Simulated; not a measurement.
# V2Zr2Ge2, r2SCAN: a self-consistent calculation at fixed positions

Program: an electronic-structure code (development build), plane waves with its own PAW datasets. The cell is a known structure type with other elements put in, then strained and with its atoms displaced. It was generated, and needn't be a real material.

## Input

Lengths are in Å, energies in eV and positions fractional. Keys for the starting density, mixing and convergence are left out.

```yaml
crystal:
  lattice:
    - [3.764223, -0.027019, -0.014068]
    - [-0.027019, 3.748661, 0.010919]
    - [-0.027459, 0.021311, 7.263512]
  atoms:
    - { symbol: V, position: [0.009752, 0.031013, 0.023132] }
    - { symbol: V, position: [0.477688, 0.501861, 0.995813] }
    - { symbol: Zr, position: [0.522221, 0.013777, 0.64589] }
    - { symbol: Zr, position: [0.98156, 0.483009, 0.36425] }
    - { symbol: Ge, position: [0.481572, 0.98077, 0.251197] }
    - { symbol: Ge, position: [0.990709, 0.499514, 0.745886] }
kpoints:
  mp_grid: { grid: [5, 5, 3], shift: [0.5, 0.5, 0.0] }
magnetization:
  spin_polarized: false
scf:
  occupations: { method: gaussian, width: 0.2854 }
  lower_state_search: "off"
hamiltonian:
  pseudopotentials: { kind: paw }
  xc: r2scan
basis:
  ecutwfc: 500
```

## Result

- Free energy: -22834.0433 eV per cell, -3805.6739 eV per atom (its zero depends on the PAW datasets)
- Energy extrapolated to zero smearing: -22833.9782 eV per cell
- Valence electrons: 78
- k-points at the start of the run: 38
- Spin: not polarised

Electrons near each atom are the smooth valence density's integral over a sphere (radii in Å: V 1.40, Zr 1.40, Ge 1.40). The spheres may overlap, only waves up to 11 Å⁻¹ are summed, and the values aren't ionic charges.

| Atom | Electrons |
|---|---|
| V 1 | 12.33 |
| V 2 | 12.29 |
| Zr 3 | 10.04 |
| Zr 4 | 10.03 |
| Ge 5 | 13.49 |
| Ge 6 | 13.44 |

Long-wave Fourier components of the smooth valence density, as its integral over the cell times exp(-iG·r), in electrons:

| h k l | d, Å | Re | Im |
|---|---|---|---|
| 0 0 1 | 7.263 | 10.0 | -1.00 |
| 1 0 0 | 3.764 | 0.16 | -0.68 |
| 0 1 0 | 3.748 | -0.25 | -1.95 |
| 0 0 2 | 3.632 | -5.75 | -2.46 |
| 1 0 -1 | 3.352 | 1.47 | -11.7 |
| 0 1 1 | 3.339 | 1.19 | -12.7 |
| 1 0 1 | 3.332 | -2.55 | 5.87 |
| 0 1 -1 | 3.323 | -0.70 | 11.0 |
| 1 -1 0 | 2.675 | -13.3 | 1.93 |
| 1 1 0 | 2.637 | -12.7 | -3.60 |
| 1 0 -2 | 2.623 | 0.25 | -7.62 |
| 0 1 2 | 2.616 | -1.32 | -13.6 |
| 1 0 2 | 2.604 | 0.38 | 5.00 |
| 0 1 -2 | 2.601 | -0.67 | 9.12 |

This state isn't known to be the ground state.
